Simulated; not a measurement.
# YBa, r2SCAN: a self-consistent calculation at fixed positions

Program: an electronic-structure code (development build), plane waves with its own PAW datasets. The cell is a known structure type with other elements put in, then strained and with its atoms displaced. It was generated, and needn't be a real material.

## Input

Lengths are in Å, energies in eV and positions fractional. Keys for the starting density, mixing and convergence are left out.

```yaml
crystal:
  lattice:
    - [0.054337, 3.136996, 3.174947]
    - [3.23388, -0.00937, 3.238654]
    - [3.321079, 3.287903, -0.096569]
  atoms:
    - { symbol: "Y", position: [0.010018, 0.042973, 0.977267] }
    - { symbol: Ba, position: [0.466041, 0.531829, 0.508252] }
kpoints:
  mp_grid: { grid: [5, 5, 5], shift: [0.0, 0.5, 0.0] }
magnetization:
  spin_polarized: false
scf:
  occupations: { method: fermi_dirac, width: 0.0106 }
  lower_state_search: "off"
hamiltonian:
  pseudopotentials: { kind: paw }
  xc: r2scan
basis:
  ecutwfc: 500
```

## Result

- Free energy: -9822.0285 eV per cell, -4911.0142 eV per atom (its zero depends on the PAW datasets)
- Energy extrapolated to zero smearing: -9822.0280 eV per cell
- Valence electrons: 21
- k-points at the start of the run: 63
- Spin: not polarised

Electrons near each atom are the smooth valence density's integral over a sphere (radii in Å: Y 1.40, Ba 1.40). The spheres may overlap, only waves up to 11 Å⁻¹ are summed, and the values aren't ionic charges.

| Atom | Electrons |
|---|---|
| Y 1 | 8.95 |
| Ba 2 | 7.56 |

Long-wave Fourier components of the smooth valence density, as its integral over the cell times exp(-iG·r), in electrons:

| h k l | d, Å | Re | Im |
|---|---|---|---|
| 0 0 1 | 3.871 | 1.63 | 1.21 |
| 0 1 0 | 3.735 | 1.55 | -0.77 |
| 1 1 1 | 3.720 | 1.59 | -1.04 |
| 1 0 0 | 3.637 | 1.79 | -1.37 |
| 1 1 0 | 3.252 | 9.05 | -1.76 |
| 0 1 1 | 3.248 | 9.21 | -1.66 |
| 1 0 1 | 3.212 | 9.14 | 1.04 |
| 0 1 -1 | 2.344 | 5.33 | -1.80 |
| 1 1 2 | 2.335 | 5.62 | -0.34 |
| 1 0 -1 | 2.308 | 5.39 | -0.28 |
| 1 2 1 | 2.288 | 5.00 | -2.05 |
| 1 -1 0 | 2.236 | 4.94 | 1.37 |
| 2 1 1 | 2.231 | 4.99 | -0.60 |
| 1 1 -1 | 1.999 | 1.61 | -1.37 |

This state isn't known to be the ground state.
